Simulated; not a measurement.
# Ni4Ta2Ga3HGeCa, r2SCAN: a self-consistent calculation at fixed positions

Program: an electronic-structure code (development build), plane waves with its own PAW datasets. The cell is a stack of two films. It was generated, and needn't be a real material.

## Input

Lengths are in Å, energies in eV and positions fractional. Keys for the starting density, mixing and convergence are left out.

```yaml
crystal:
  lattice:
    - [4.242427, -0.049235, -0.004065]
    - [2.16385, -3.698559, 0.004303]
    - [-0.011892, -0.021398, 12.393853]
  atoms:
    - { symbol: Ni, position: [0.672841, 0.991349, 0.036591] }
    - { symbol: Ni, position: [0.037974, 0.298462, 0.318818] }
    - { symbol: Ni, position: [0.349177, 0.638881, 0.183914] }
    - { symbol: Ni, position: [0.693643, 0.986559, 0.463242] }
    - { symbol: Ta, position: [0.032399, 0.300249, 0.104685] }
    - { symbol: Ta, position: [0.332242, 0.660984, 0.387118] }
    - { symbol: Ga, position: [0.710105, 0.964355, 0.242854] }
    - { symbol: Ga, position: [0.99657, 0.310966, 0.524147] }
    - { symbol: Ga, position: [0.975545, 0.430428, 0.731423] }
    - { symbol: H, position: [0.976872, 0.429159, 0.872139] }
    - { symbol: Ge, position: [0.631441, 0.128369, 0.656433] }
    - { symbol: Ca, position: [0.326698, 0.761769, 0.891739] }
kpoints:
  mp_grid: { grid: [5, 5, 2], shift: [0.5, 0.5, 0.5] }
magnetization:
  spin_polarized: false
scf:
  occupations: { method: fermi_dirac }
  lower_state_search: "off"
hamiltonian:
  pseudopotentials: { kind: paw }
  xc: r2scan
basis:
  ecutwfc: 500
```

## Result

- Free energy: -60782.2243 eV per cell, -5065.1854 eV per atom (its zero depends on the PAW datasets)
- Energy extrapolated to zero smearing: -60782.1180 eV per cell
- Valence electrons: 162
- k-points at the start of the run: 25
- Spin: not polarised

Electrons near each atom are the smooth valence density's integral over a sphere (radii in Å: Ni 1.38, Ta 1.40, Ga 1.40, H 0.66, Ge 1.40, Ca 1.40). The spheres may overlap, only waves up to 11 Å⁻¹ are summed, and the values aren't ionic charges.

| Atom | Electrons |
|---|---|
| Ni 1 | 17.77 |
| Ni 2 | 17.98 |
| Ni 3 | 17.95 |
| Ni 4 | 17.96 |
| Ta 5 | 11.12 |
| Ta 6 | 11.21 |
| Ga 7 | 12.38 |
| Ga 8 | 12.23 |
| Ga 9 | 12.25 |
| H 10 | 0.64 |
| Ge 11 | 12.95 |
| Ca 12 | 8.44 |

Long-wave Fourier components of the smooth valence density, as its integral over the cell times exp(-iG·r), in electrons:

| h k l | d, Å | Re | Im |
|---|---|---|---|
| 0 0 1 | 12.394 | -12.7 | -36.1 |
| 0 0 2 | 6.197 | -2.74 | -9.20 |
| 0 0 3 | 4.131 | 1.64 | -12.0 |
| 1 1 0 | 3.711 | -13.7 | 8.83 |
| 0 1 0 | 3.673 | 13.1 | -14.4 |
| 1 0 0 | 3.637 | 5.46 | 16.6 |
| 1 1 1 | 3.555 | 7.36 | -5.89 |
| 1 1 -1 | 3.555 | 5.62 | 7.70 |
| 0 1 1 | 3.525 | 8.37 | 14.5 |
| 0 1 -1 | 3.518 | -7.87 | 20.8 |
| 1 0 -1 | 3.493 | -2.85 | -10.6 |
| 1 0 1 | 3.486 | -19.4 | -6.90 |
| 1 1 2 | 3.184 | 6.21 | 13.4 |
| 1 1 -2 | 3.184 | -19.8 | 9.89 |

This state isn't known to be the ground state.
